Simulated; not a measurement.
# Pt5SbZr, r2SCAN with spin-orbit coupling: a self-consistent calculation at fixed positions

Program: an electronic-structure code (development build), plane waves with its own PAW datasets. The cell is a known structure type with other elements put in, at an estimated volume. It was generated, and needn't be a real material.

## Input

Lengths are in Å, energies in eV and positions fractional. Keys for the starting density, mixing and convergence are left out.

```yaml
crystal:
  lattice:
    - [4.101073, 0.0, 0.0]
    - [0.0, 4.101073, 0.0]
    - [0.0, 0.0, 7.399104]
  atoms:
    - { symbol: Pt, position: [0.0, 0.5, 0.27938] }
    - { symbol: Pt, position: [0.5, 0.0, 0.27938] }
    - { symbol: Pt, position: [0.0, 0.5, 0.72062] }
    - { symbol: Pt, position: [0.5, 0.0, 0.72062] }
    - { symbol: Pt, position: [0.0, 0.0, 0.0] }
    - { symbol: Sb, position: [0.0, 0.0, 0.5] }
    - { symbol: Zr, position: [0.5, 0.5, 0.0] }
kpoints:
  mp_grid: { grid: [5, 5, 3], shift: [0.0, 0.0, 0.0] }
magnetization:
  noncollinear: true
  spin_orbit: true
scf:
  occupations: { method: fermi_dirac }
hamiltonian:
  pseudopotentials: { kind: paw_fr }
  xc: r2scan
basis:
  ecutwfc: 500
```

## Result

- Free energy: -73242.6295 eV per cell, -10463.2328 eV per atom (its zero depends on the PAW datasets)
- Energy extrapolated to zero smearing: -73242.5686 eV per cell
- Valence electrons: 117
- k-points at the start of the run: 12
- Spin: spinor wavefunctions, with every site's spin moment under 0.01 μB

Electrons near each atom are the smooth valence density's integral over a sphere (radii in Å: Pt 1.40, Sb 1.40, Zr 1.40). The spheres may overlap, only waves up to 11 Å⁻¹ are summed, and the values aren't ionic charges.

| Atom | Electrons |
|---|---|
| Pt 1 | 17.09 |
| Pt 2 | 17.09 |
| Pt 3 | 17.09 |
| Pt 4 | 17.09 |
| Pt 5 | 17.02 |
| Sb 6 | 13.57 |
| Zr 7 | 9.92 |

Long-wave Fourier components of the smooth valence density, as its integral over the cell times exp(-iG·r), in electrons:

| h k l | d, Å | Re | Im |
|---|---|---|---|
| 0 0 1 | 7.399 | 1.33 | 0.00 |
| 0 1 0 | 4.101 | 16.6 | 0.00 |
| 1 0 0 | 4.101 | 16.6 | 0.00 |
| 0 0 2 | 3.700 | -17.4 | 0.00 |
| 0 1 1 | 3.587 | -4.51 | 0.00 |
| 0 1 -1 | 3.587 | -4.51 | 0.00 |
| 1 0 1 | 3.587 | -4.51 | 0.00 |
| 1 0 -1 | 3.587 | -4.51 | 0.00 |
| 1 1 0 | 2.900 | -17.4 | 0.00 |
| 1 -1 0 | 2.900 | -17.4 | 0.00 |
| 0 1 2 | 2.747 | 12.9 | 0.00 |
| 0 1 -2 | 2.747 | 12.9 | 0.00 |
| 1 0 2 | 2.747 | 12.9 | 0.00 |
| 1 0 -2 | 2.747 | 12.9 | 0.00 |

This state isn't known to be the ground state.
